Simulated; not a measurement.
# MnSCd2O2Cl2H2, a composed functional +U: a self-consistent calculation at fixed positions

Program: an electronic-structure code (development build), plane waves with its own PAW datasets. The cell is a stack of two films. It was generated, and needn't be a real material.

## Input

Lengths are in Å, energies in eV and positions fractional. Keys for the starting density, mixing and convergence are left out.

```yaml
crystal:
  lattice:
    - [3.716398, 0.032805, -0.021732]
    - [1.829789, -3.200853, -0.016267]
    - [-0.081298, 0.023333, 14.050688]
  atoms:
    - { symbol: Mn, position: [0.155779, 0.179368, 0.16656] }
    - { symbol: S, position: [0.493677, 0.505387, 0.056777] }
    - { symbol: Cd, position: [0.782218, 0.060147, 0.404893] }
    - { symbol: Cd, position: [0.442074, 0.731636, 0.774604] }
    - { symbol: O, position: [0.118058, 0.395079, 0.465658] }
    - { symbol: O, position: [0.110818, 0.396791, 0.831911] }
    - { symbol: Cl, position: [0.786065, 0.059203, 0.650665] }
    - { symbol: Cl, position: [0.441221, 0.736941, 0.283374] }
    - { symbol: H, position: [0.115136, 0.400372, 0.531277] }
    - { symbol: H, position: [0.113019, 0.400015, 0.898356] }
kpoints:
  mp_grid: { grid: [6, 6, 2], shift: [0.0, 0.5, 0.0] }
magnetization:
  spin_polarized: true
scf:
  occupations: { method: fermi_dirac, width: 0.0209 }
hamiltonian:
  pseudopotentials: { kind: paw }
  xc: { exchange: r2scan, correlation: pbe }
  hubbard:
    projectors: all-electron-ortho-atomic
    sites: [{ species: Mn, l: d, u: 3.93, j: 0.53 }]
basis:
  ecutwfc: 500
```

## Result

- Free energy: -24686.0291 eV per cell, -2468.6029 eV per atom (its zero depends on the PAW datasets)
- Energy extrapolated to zero smearing: -24686.0284 eV per cell
- Valence electrons: 89
- k-points at the start of the run: 36
- Spin: collinear
- Total spin moment of the cell: about 4.9 μB

Electrons near each atom are the smooth valence density's integral over a sphere (radii in Å: Mn 1.40, S 1.32, Cd 1.40, O 0.95, Cl 1.28, H 0.66). The spheres may overlap, only waves up to 11 Å⁻¹ are summed, and the values aren't ionic charges. The spin moments are the program's own, from other spheres that don't overlap.

| Atom | Electrons | Spin moment, μB |
|---|---|---|
| Mn 1 | 13.95 | 4.19 |
| S 2 | 5.24 | -0.08 |
| Cd 3 | 18.57 | 0.01 |
| Cd 4 | 18.53 | 0.00 |
| O 5 | 5.89 | 0.00 |
| O 6 | 5.89 | 0.00 |
| Cl 7 | 6.25 | 0.00 |
| Cl 8 | 6.40 | 0.04 |
| H 9 | 1.17 | 0.00 |
| H 10 | 1.14 | 0.00 |

Eigenvalues of the Hubbard occupation matrices (spin up; spin down):

- Mn 1 3d: 0.98 0.99 0.99 0.99 1.00; 0.02 0.02 0.04 0.09 0.11

Long-wave Fourier components of the smooth valence density, as its integral over the cell times exp(-iG·r), in electrons:

| h k l | d, Å | Re | Im |
|---|---|---|---|
| 0 0 1 | 14.050 | -8.71 | -2.81 |
| 0 0 2 | 7.025 | -17.7 | 11.5 |
| 0 0 3 | 4.683 | -16.5 | -31.6 |
| 0 0 4 | 3.513 | -3.82 | 6.51 |
| 1 0 0 | 3.243 | -2.18 | -4.79 |
| 0 1 0 | 3.217 | 8.00 | -4.72 |
| 1 1 0 | 3.193 | 5.01 | -9.40 |
| 1 0 -1 | 3.165 | -8.24 | -5.07 |
| 1 0 1 | 3.154 | -2.71 | -28.3 |
| 0 1 -1 | 3.138 | 6.38 | 14.5 |
| 0 1 1 | 3.133 | -29.2 | -8.27 |
| 1 1 -1 | 3.122 | -9.35 | -19.6 |
| 1 1 1 | 3.106 | 0.31 | -14.9 |
| 1 0 -2 | 2.954 | 22.9 | 13.8 |

This state isn't known to be the ground state.
